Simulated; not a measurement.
# SrAs, a composed functional: a self-consistent calculation at fixed positions

Program: an electronic-structure code (development build), plane waves with its own PAW datasets. The cell is a known structure type with other elements put in, then strained and with its atoms displaced. It was generated, and needn't be a real material.

## Input

Lengths are in Å, energies in eV and positions fractional. Keys for the starting density, mixing and convergence are left out.

```yaml
crystal:
  lattice:
    - [0.010942, 3.077767, 3.100117]
    - [3.135685, 0.009147, 3.101911]
    - [3.156717, 3.100593, -0.011884]
  atoms:
    - { symbol: Sr, position: [0.499011, 0.416975, 0.553769] }
    - { symbol: As, position: [0.991616, 0.019476, 0.973078] }
kpoints:
  mp_grid: { grid: [3, 3, 3], shift: [0, 0, 0] }
magnetization:
  spin_polarized: false
scf:
  occupations: { method: fermi_dirac }
hamiltonian:
  pseudopotentials: { kind: paw }
  xc:
    exchange: pbe
    correlation: pbe
    exx: { coeff: 0.2, omega: 0.216 }
basis:
  ecutwfc: 420
```

## Result

The hybrid ran on the mesh above. Its free energy and density were then corrected to a 5×5×5 mesh, by adding the change that a PBE run showed between the two meshes.

- Free energy: -8404.3979 eV per cell, -4202.1989 eV per atom (its zero depends on the PAW datasets)
- Valence electrons: 25
- k-points at the start of the run: 14
- Spin: not polarised

Electrons near each atom are the smooth valence density's integral over a sphere (radii in Å: Sr 1.40, As 1.40). The spheres may overlap, only waves up to 11 Å⁻¹ are summed, and the values aren't ionic charges.

| Atom | Electrons |
|---|---|
| Sr 1 | 8.10 |
| As 2 | 14.01 |

Long-wave Fourier components of the smooth valence density, as the integral over the cell of the density times exp(-iG·r), in electrons:

| h k l | d, Å | Re | Im |
|---|---|---|---|
| 0 0 1 | 3.613 | 5.81 | 3.77 |
| 1 1 1 | 3.595 | 5.69 | 0.06 |
| 0 1 0 | 3.581 | 6.31 | -4.16 |
| 1 0 0 | 3.578 | 5.63 | 0.56 |
| 0 1 1 | 3.141 | 15.1 | 1.37 |
| 1 1 0 | 3.107 | 14.5 | 1.66 |
| 1 0 1 | 3.084 | 14.5 | 0.74 |
| 1 0 -1 | 2.212 | 10.5 | 0.06 |
| 1 1 2 | 2.212 | 10.4 | 1.65 |
| 1 2 1 | 2.205 | 10.0 | 1.70 |
| 0 1 -1 | 2.194 | 9.34 | -0.10 |
| 1 -1 0 | 2.189 | 10.1 | -0.04 |
| 2 1 1 | 2.184 | 10.4 | 1.72 |
| 0 1 2 | 1.897 | 4.51 | 1.76 |

This state isn't known to be the ground state.
